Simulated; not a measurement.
# Br6Ge2, r2SCAN: a self-consistent calculation at fixed positions

Program: an electronic-structure code (development build), plane waves with its own PAW datasets. The cell is a known structure type with other elements put in, then strained and with its atoms displaced. It was generated, and needn't be a real material.

## Input

Lengths are in Å, energies in eV and positions fractional. Keys for the starting density, mixing and convergence are left out.

```yaml
crystal:
  lattice:
    - [3.26875, 5.60477, 0.016309]
    - [3.252149, -5.595144, 0.020686]
    - [2.300645, 0.006179, -6.988523]
  atoms:
    - { symbol: Br, position: [0.758945, 0.747073, 0.724299] }
    - { symbol: Br, position: [0.260902, 0.244518, 0.257531] }
    - { symbol: Br, position: [0.422109, 0.109729, 0.780066] }
    - { symbol: Br, position: [0.881827, 0.602435, 0.242273] }
    - { symbol: Br, position: [0.596475, 0.909167, 0.220879] }
    - { symbol: Br, position: [0.096748, 0.412911, 0.747232] }
    - { symbol: Ge, position: [0.444709, 0.462638, 0.656832] }
    - { symbol: Ge, position: [0.538561, 0.527989, 0.346966] }
kpoints:
  mp_grid: { grid: [4, 4, 3], shift: [0.0, 0.5, 0.5] }
magnetization:
  spin_polarized: false
scf:
  occupations: { method: fermi_dirac }
  lower_state_search: "off"
hamiltonian:
  pseudopotentials: { kind: paw }
  xc: r2scan
basis:
  ecutwfc: 500
```

## Result

- Free energy: -25366.1462 eV per cell, -3170.7683 eV per atom (its zero depends on the PAW datasets)
- Energy extrapolated to zero smearing: -25366.1462 eV per cell
- Valence electrons: 70
- k-points at the start of the run: 24
- Spin: not polarised

Electrons near each atom are the smooth valence density's integral over a sphere (radii in Å: Br 1.40, Ge 1.40). The spheres may overlap, only waves up to 11 Å⁻¹ are summed, and the values aren't ionic charges.

| Atom | Electrons |
|---|---|
| Br 1 | 6.22 |
| Br 2 | 6.25 |
| Br 3 | 6.16 |
| Br 4 | 6.40 |
| Br 5 | 6.14 |
| Br 6 | 6.28 |
| Ge 7 | 13.88 |
| Ge 8 | 14.01 |

Long-wave Fourier components of the smooth valence density, as its integral over the cell times exp(-iG·r), in electrons:

| h k l | d, Å | Re | Im |
|---|---|---|---|
| 0 0 1 | 7.002 | -13.2 | 0.06 |
| 1 -1 0 | 5.600 | 27.6 | -0.74 |
| 1 0 0 | 5.434 | -24.0 | -0.07 |
| 0 1 0 | 5.422 | -23.6 | -0.76 |
| 1 0 1 | 4.994 | 18.3 | 1.25 |
| 0 1 1 | 4.982 | 19.8 | -1.10 |
| 1 -1 1 | 4.375 | -16.3 | -1.43 |
| 1 -1 -1 | 4.372 | -12.1 | 0.41 |
| 1 0 -1 | 3.823 | 4.00 | -0.41 |
| 0 1 -1 | 3.820 | 8.13 | 0.67 |
| 0 0 2 | 3.501 | -28.4 | -1.04 |
| 1 0 2 | 3.388 | 4.74 | -0.98 |
| 0 1 2 | 3.383 | 6.92 | 0.59 |
| 1 1 1 | 3.228 | -19.5 | -1.03 |

This state isn't known to be the ground state.
